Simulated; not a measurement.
# PLiS4Zn, a composed functional: a self-consistent calculation at fixed positions

Program: an electronic-structure code (development build), plane waves with its own PAW datasets. The cell is a slab in vacuum. It was generated, and needn't be a real material.

## Input

Lengths are in Å, energies in eV and positions fractional. Keys for the starting density, mixing and convergence are left out.

```yaml
crystal:
  lattice:
    - [5.591003, 0.0, 0.0]
    - [0.009972, -5.730542, 0.0]
    - [0.0, 0.0, 11.465738]
  atoms:
    - { symbol: P, position: [0.672329, 0.192443, 0.335465] }
    - { symbol: Li, position: [0.693337, 0.667211, 0.143475] }
    - { symbol: S, position: [0.987827, 0.447387, 0.057625] }
    - { symbol: S, position: [0.46898, 0.407386, 0.258045] }
    - { symbol: S, position: [0.384381, 0.908788, 0.019797] }
    - { symbol: S, position: [0.930644, 0.964225, 0.256616] }
    - { symbol: Zn, position: [0.19091, 0.185876, 0.144926] }
kpoints:
  mp_grid: { grid: [3, 3, 1], shift: [0.5, 0.0, 0.0] }
magnetization:
  spin_polarized: false
scf:
  occupations: { method: fermi_dirac }
  lower_state_search: "off"
hamiltonian:
  pseudopotentials: { kind: paw }
  xc: { exchange: rpbe, correlation: none }
basis:
  ecutwfc: 420
```

## Result

- Free energy: -7786.6403 eV per cell, -1112.3772 eV per atom (its zero depends on the PAW datasets)
- Energy extrapolated to zero smearing: -7786.5523 eV per cell
- Valence electrons: 44
- k-points at the start of the run: 5
- Spin: not polarised

Electrons near each atom are the smooth valence density's integral over a sphere (radii in Å: P 1.39, Li 1.40, S 1.32, Zn 1.40). The spheres may overlap, only waves up to 11 Å⁻¹ are summed, and the values aren't ionic charges.

| Atom | Electrons |
|---|---|
| P 1 | 4.80 |
| Li 2 | 2.86 |
| S 3 | 5.17 |
| S 4 | 5.59 |
| S 5 | 4.97 |
| S 6 | 5.34 |
| Zn 7 | 11.55 |

Long-wave Fourier components of the smooth valence density, as its integral over the cell times exp(-iG·r), in electrons:

| h k l | d, Å | Re | Im |
|---|---|---|---|
| 0 0 1 | 11.466 | 17.0 | -29.2 |
| 0 0 2 | 5.733 | -6.04 | -12.8 |
| 0 1 0 | 5.731 | 4.41 | -11.5 |
| 1 0 0 | 5.591 | 2.21 | -6.08 |
| 0 1 1 | 5.126 | -9.38 | -4.67 |
| 0 1 -1 | 5.126 | 11.1 | 1.11 |
| 1 0 1 | 5.025 | 1.03 | -10.5 |
| 1 0 -1 | 5.025 | 6.03 | -6.83 |
| 0 1 2 | 4.053 | -5.93 | 5.09 |
| 0 1 -2 | 4.053 | 3.41 | 5.38 |
| 1 1 0 | 4.005 | -5.22 | -6.44 |
| 1 0 2 | 4.003 | -8.90 | -8.06 |
| 1 0 -2 | 4.003 | 9.38 | 3.15 |
| 1 -1 0 | 3.998 | 8.74 | -1.25 |

This state isn't known to be the ground state.
